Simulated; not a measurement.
# Nd4Sb4Au4, r2SCAN: a self-consistent calculation at fixed positions

Program: an electronic-structure code (development build), plane waves with its own PAW datasets. The cell is a known structure type with other elements put in, at an estimated volume. It was generated, and needn't be a real material.

## Input

Lengths are in Å, energies in eV and positions fractional. Keys for the starting density, mixing and convergence are left out.

```yaml
crystal:
  lattice:
    - [4.58249082, 0.0, 0.0]
    - [-2.29124041, 3.96855599, 0.0]
    - [0.0, 0.0, 16.52109175]
  atoms:
    - { symbol: Nd, position: [0.0, 0.0, 0.0] }
    - { symbol: Nd, position: [0.0, 0.0, 0.5] }
    - { symbol: Sb, position: [0.33333, 0.66667, 0.11244] }
    - { symbol: Sb, position: [0.66667, 0.33333, 0.61244] }
    - { symbol: Sb, position: [0.33333, 0.66667, 0.38756] }
    - { symbol: Sb, position: [0.66667, 0.33333, 0.88756] }
    - { symbol: Au, position: [0.66667, 0.33333, 0.15846] }
    - { symbol: Au, position: [0.33333, 0.66667, 0.65846] }
    - { symbol: Au, position: [0.66667, 0.33333, 0.34154] }
    - { symbol: Au, position: [0.33333, 0.66667, 0.84154] }
    - { symbol: Nd, position: [0.0, 0.0, 0.25] }
    - { symbol: Nd, position: [0.0, 0.0, 0.75] }
kpoints:
  mp_grid: { grid: [5, 5, 1], shift: [0.0, 0.0, 0.0] }
magnetization:
  spin_polarized: false
scf:
  occupations: { method: fermi_dirac }
  lower_state_search: standard
hamiltonian:
  pseudopotentials: { kind: paw }
  xc: r2scan
basis:
  ecutwfc: 500
```

## Result

- Free energy: -108032.2961 eV per cell, -9002.6913 eV per atom (its zero depends on the PAW datasets)
- Energy extrapolated to zero smearing: -108031.5346 eV per cell
- Valence electrons: 192
- k-points at the start of the run: 13 (the crystal's symmetry wasn't imposed)
- Spin: not polarised

Electrons near each atom are the smooth valence density's integral over a sphere (radii in Å: Nd 1.40, Sb 1.40, Au 1.40). The spheres may overlap, only waves up to 11 Å⁻¹ are summed, and the values aren't ionic charges.

| Atom | Electrons |
|---|---|
| Nd 1 | 11.49 |
| Nd 2 | 11.49 |
| Sb 3 | 13.27 |
| Sb 4 | 13.27 |
| Sb 5 | 13.27 |
| Sb 6 | 13.27 |
| Au 7 | 18.00 |
| Au 8 | 18.00 |
| Au 9 | 18.00 |
| Au 10 | 18.00 |
| Nd 11 | 11.52 |
| Nd 12 | 11.52 |

Long-wave Fourier components of the smooth valence density, as its integral over the cell times exp(-iG·r), in electrons:

| h k l | d, Å | Re | Im |
|---|---|---|---|
| 0 0 2 | 8.261 | -20.4 | 0.00 |
| 0 0 4 | 4.130 | -44.7 | 0.00 |
| 1 0 0 | 3.969 | -15.7 | 0.00 |
| 0 1 0 | 3.969 | -15.7 | 0.00 |
| 1 -1 0 | 3.969 | -15.7 | 0.00 |
| 1 0 1 | 3.859 | 17.0 | 0.00 |
| 1 0 -1 | 3.859 | -17.0 | 0.00 |
| 0 1 1 | 3.859 | -17.0 | 0.00 |
| 0 1 -1 | 3.859 | 17.0 | 0.00 |
| 1 -1 1 | 3.859 | -17.0 | 0.00 |
| 1 -1 -1 | 3.859 | 17.0 | 0.00 |
| 1 0 2 | 3.577 | 7.70 | 0.00 |
| 1 0 -2 | 3.577 | 7.70 | 0.00 |
| 0 1 2 | 3.577 | 7.70 | 0.00 |

This state isn't known to be the ground state.
